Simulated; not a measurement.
# Rb2Cu2S8Gd4, PBE: a self-consistent calculation at fixed positions

Program: an electronic-structure code (development build), plane waves with its own PAW datasets. The cell is a known structure type with other elements put in, then strained and with its atoms displaced. It was generated, and needn't be a real material.

## Input

Lengths are in Å, energies in eV and positions fractional. Keys for the starting density, mixing and convergence are left out.

```yaml
crystal:
  lattice:
    - [4.065962, 0.001419, -0.010592]
    - [2.030553, -6.951397, -0.001646]
    - [0.036717, 0.007393, -14.124425]
  atoms:
    - { symbol: Rb, position: [0.11117, 0.787404, 0.750653] }
    - { symbol: Rb, position: [0.878689, 0.224374, 0.251406] }
    - { symbol: Cu, position: [0.826924, 0.325183, 0.747846] }
    - { symbol: Cu, position: [0.161102, 0.673672, 0.247676] }
    - { symbol: S, position: [0.007864, 0.993646, 0.995962] }
    - { symbol: S, position: [0.000133, 0.005858, 0.497107] }
    - { symbol: Gd, position: [0.365029, 0.271154, 0.933796] }
    - { symbol: Gd, position: [0.629908, 0.736367, 0.439699] }
    - { symbol: Gd, position: [0.625106, 0.740057, 0.063919] }
    - { symbol: Gd, position: [0.372345, 0.268791, 0.565653] }
    - { symbol: S, position: [0.44076, 0.139963, 0.749573] }
    - { symbol: S, position: [0.570367, 0.854718, 0.245457] }
    - { symbol: S, position: [0.26163, 0.465676, 0.38827] }
    - { symbol: S, position: [0.728194, 0.533151, 0.889314] }
    - { symbol: S, position: [0.733362, 0.526676, 0.605765] }
    - { symbol: S, position: [0.264037, 0.47224, 0.10896] }
kpoints:
  mp_grid: { grid: [5, 3, 2], shift: [0.0, 0.5, 0.0] }
magnetization:
  spin_polarized: false
scf:
  occupations: { method: fermi_dirac }
  lower_state_search: "off"
hamiltonian:
  pseudopotentials: { kind: paw }
  xc: pbe
basis:
  ecutwfc: 420
```

## Result

- Free energy: -64327.4138 eV per cell, -4020.4634 eV per atom (its zero depends on the PAW datasets)
- Energy extrapolated to zero smearing: -64325.7194 eV per cell
- Valence electrons: 176
- k-points at the start of the run: 16
- Spin: not polarised

Electrons near each atom are the smooth valence density's integral over a sphere (radii in Å: Rb 1.40, Cu 1.40, S 1.32, Gd 1.40). The spheres may overlap, only waves up to 11 Å⁻¹ are summed, and the values aren't ionic charges.

| Atom | Electrons |
|---|---|
| Rb 1 | 7.49 |
| Rb 2 | 7.49 |
| Cu 3 | 18.50 |
| Cu 4 | 18.51 |
| S 5 | 5.30 |
| S 6 | 5.30 |
| Gd 7 | 15.76 |
| Gd 8 | 15.74 |
| Gd 9 | 15.78 |
| Gd 10 | 15.79 |
| S 11 | 5.40 |
| S 12 | 5.39 |
| S 13 | 5.34 |
| S 14 | 5.36 |
| S 15 | 5.38 |
| S 16 | 5.35 |

Long-wave Fourier components of the smooth valence density, as its integral over the cell times exp(-iG·r), in electrons:

| h k l | d, Å | Re | Im |
|---|---|---|---|
| 0 0 1 | 14.124 | -0.09 | 0.69 |
| 0 0 2 | 7.062 | -2.78 | -1.01 |
| 0 1 0 | 6.952 | -23.3 | 0.03 |
| 0 1 -1 | 6.240 | -46.4 | 1.08 |
| 0 1 1 | 6.235 | 46.8 | 1.52 |
| 0 1 -2 | 4.957 | 8.21 | 0.89 |
| 0 1 2 | 4.952 | 9.81 | 1.49 |
| 0 0 3 | 4.708 | -1.50 | 0.96 |
| 1 0 0 | 3.903 | -11.3 | 0.47 |
| 1 1 0 | 3.902 | -7.17 | 1.02 |
| 0 1 -3 | 3.900 | -20.6 | -0.36 |
| 0 1 3 | 3.896 | 20.9 | -4.24 |
| 1 0 1 | 3.767 | -12.6 | -2.62 |
| 1 1 1 | 3.765 | 11.2 | 1.67 |

This state isn't known to be the ground state.
